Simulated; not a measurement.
# Na2Gd2S4, PBE: a self-consistent calculation at fixed positions

Program: an electronic-structure code (development build), plane waves with its own PAW datasets. The cell is a slab in vacuum. It was generated, and needn't be a real material.

## Input

Lengths are in Å, energies in eV and positions fractional. Keys for the starting density, mixing and convergence are left out.

```yaml
crystal:
  lattice:
    - [7.029718, 0.0, 0.0]
    - [-0.984422, 3.878113, 0.0]
    - [0.0, 0.0, 17.835779]
  atoms:
    - { symbol: Na, position: [0.006447, 0.91506, 0.020506] }
    - { symbol: Na, position: [0.071501, 0.491863, 0.204513] }
    - { symbol: Gd, position: [0.542378, 0.189088, 0.118614] }
    - { symbol: Gd, position: [0.598309, 0.789051, 0.300043] }
    - { symbol: S, position: [0.785496, 0.837264, 0.160274] }
    - { symbol: S, position: [0.844278, 0.395163, 0.348552] }
    - { symbol: S, position: [0.287734, 0.563723, 0.068357] }
    - { symbol: S, position: [0.33455, 0.105365, 0.248736] }
kpoints:
  mp_grid: { grid: [3, 5, 1], shift: [0.5, 0.0, 0.0] }
magnetization:
  spin_polarized: false
scf:
  occupations: { method: fermi_dirac, width: 0.0762 }
  lower_state_search: "off"
hamiltonian:
  pseudopotentials: { kind: paw }
  xc: pbe
basis:
  ecutwfc: 420
```

## Result

- Free energy: -25241.9546 eV per cell, -3155.2443 eV per atom (its zero depends on the PAW datasets)
- Energy extrapolated to zero smearing: -25241.3570 eV per cell
- Valence electrons: 78
- k-points at the start of the run: 8
- Spin: not polarised

Electrons near each atom are the smooth valence density's integral over a sphere (radii in Å: Na 1.40, Gd 1.40, S 1.32). The spheres may overlap, only waves up to 11 Å⁻¹ are summed, and the values aren't ionic charges.

| Atom | Electrons |
|---|---|
| Na 1 | 8.19 |
| Na 2 | 8.30 |
| Gd 3 | 15.87 |
| Gd 4 | 15.80 |
| S 5 | 5.40 |
| S 6 | 5.19 |
| S 7 | 5.29 |
| S 8 | 5.34 |

Long-wave Fourier components of the smooth valence density, as its integral over the cell times exp(-iG·r), in electrons:

| h k l | d, Å | Re | Im |
|---|---|---|---|
| 0 0 1 | 17.836 | 23.8 | -56.6 |
| 0 0 2 | 8.918 | -17.2 | -17.8 |
| 1 0 0 | 6.814 | -12.1 | 8.99 |
| 1 0 1 | 6.365 | 9.67 | 7.91 |
| 1 0 -1 | 6.365 | -8.44 | -19.4 |
| 0 0 3 | 5.945 | 5.24 | -2.74 |
| 1 0 2 | 5.414 | 4.24 | -2.65 |
| 1 0 -2 | 5.414 | 16.8 | -10.2 |
| 1 0 3 | 4.480 | 3.54 | 7.58 |
| 1 0 -3 | 4.480 | 0.66 | 1.20 |
| 0 0 4 | 4.459 | -1.91 | -15.4 |
| 0 1 0 | 3.878 | 5.19 | 3.85 |
| 1 -1 0 | 3.796 | -3.44 | 1.20 |
| 0 1 1 | 3.790 | 8.98 | -4.89 |

This state isn't known to be the ground state.
